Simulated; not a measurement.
# Zn2Fe4O8, PBE +U: a self-consistent calculation at fixed positions

Program: an electronic-structure code (development build), plane waves with its own PAW datasets. The cell matches entry 9012441 of the Crystallography Open Database, at 1.008 times its volume per atom.

## Input

Lengths are in Å, energies in eV and positions fractional. Keys for the starting density, mixing and convergence are left out.

```yaml
crystal:
  lattice:
    - [0.0, 4.21896602, 4.21896602]
    - [4.21896602, 0.0, 4.21896602]
    - [4.21896602, 4.21896602, 0.0]
  atoms:
    - { symbol: Zn, position: [0.0, 0.0, 0.0] }
    - { symbol: Zn, position: [0.25, 0.25, 0.25] }
    - { symbol: Fe, position: [0.625, 0.625, 0.625], spin: 4.0 }
    - { symbol: Fe, position: [0.125, 0.625, 0.625], spin: 4.0 }
    - { symbol: Fe, position: [0.625, 0.625, 0.125], spin: 4.0 }
    - { symbol: Fe, position: [0.625, 0.125, 0.625], spin: 4.0 }
    - { symbol: O, position: [0.38, 0.38, 0.38] }
    - { symbol: O, position: [0.39, 0.87, 0.87] }
    - { symbol: O, position: [0.38, 0.38, 0.86] }
    - { symbol: O, position: [0.87, 0.39, 0.87] }
    - { symbol: O, position: [0.86, 0.38, 0.38] }
    - { symbol: O, position: [0.87, 0.87, 0.87] }
    - { symbol: O, position: [0.38, 0.86, 0.38] }
    - { symbol: O, position: [0.87, 0.87, 0.39] }
kpoints:
  mp_grid: { grid: [4, 4, 4], shift: [0.0, 0.0, 0.0] }
magnetization:
  spin_polarized: true
scf:
  occupations: { method: cold, width: 0.0133 }
hamiltonian:
  pseudopotentials: { kind: paw }
  xc: pbe
  hubbard:
    projectors: all-electron-ortho-atomic
    sites: [{ species: Fe, l: d, u_eff: 6.16 }]
basis:
  ecutwfc: 420
```

## Result

- Free energy: -29087.8429 eV per cell, -2077.7031 eV per atom (its zero depends on the PAW datasets)
- Energy extrapolated to zero smearing: -29087.8429 eV per cell
- Valence electrons: 136
- k-points at the start of the run: 8
- Spin: collinear
- Total spin moment of the cell: about 20.0 μB

Electrons near each atom are the smooth valence density's integral over a sphere (radii in Å: Zn 1.40, Fe 1.40, O 0.95). The spheres may overlap, only waves up to 11 Å⁻¹ are summed, and the values aren't ionic charges. The spin moments are the program's own, from other spheres that don't overlap.

| Atom | Electrons | Spin moment, μB |
|---|---|---|
| Zn 1 | 12.20 | 0.04 |
| Zn 2 | 12.20 | 0.04 |
| Fe 3 | 15.50 | 4.01 |
| Fe 4 | 15.50 | 4.01 |
| Fe 5 | 15.50 | 4.01 |
| Fe 6 | 15.50 | 4.01 |
| O 7 | 5.73 | 0.28 |
| O 8 | 5.73 | 0.28 |
| O 9 | 5.73 | 0.28 |
| O 10 | 5.73 | 0.28 |
| O 11 | 5.73 | 0.28 |
| O 12 | 5.73 | 0.28 |
| O 13 | 5.73 | 0.28 |
| O 14 | 5.73 | 0.28 |

Long-wave Fourier components of the smooth valence density, as its integral over the cell times exp(-iG·r), in electrons:

| h k l | d, Å | Re | Im |
|---|---|---|---|
| 0 0 1 | 4.872 | -10.4 | 10.4 |
| 0 1 0 | 4.872 | -10.4 | 10.4 |
| 1 0 0 | 4.872 | -10.4 | 10.4 |
| 1 1 1 | 4.872 | -10.4 | -10.4 |
| 0 1 -1 | 2.983 | 16.8 | 0.00 |
| 1 0 -1 | 2.983 | 16.8 | 0.00 |
| 1 1 2 | 2.983 | 16.8 | 0.00 |
| 1 2 1 | 2.983 | 16.8 | 0.00 |
| 1 -1 0 | 2.983 | 16.8 | 0.00 |
| 2 1 1 | 2.983 | 16.8 | 0.00 |
| 0 1 2 | 2.544 | 21.5 | 21.5 |
| 0 2 1 | 2.544 | 21.5 | 21.5 |
| 1 0 2 | 2.544 | 21.5 | 21.5 |
| 1 1 -1 | 2.544 | 21.5 | -21.5 |

This state isn't known to be the ground state.
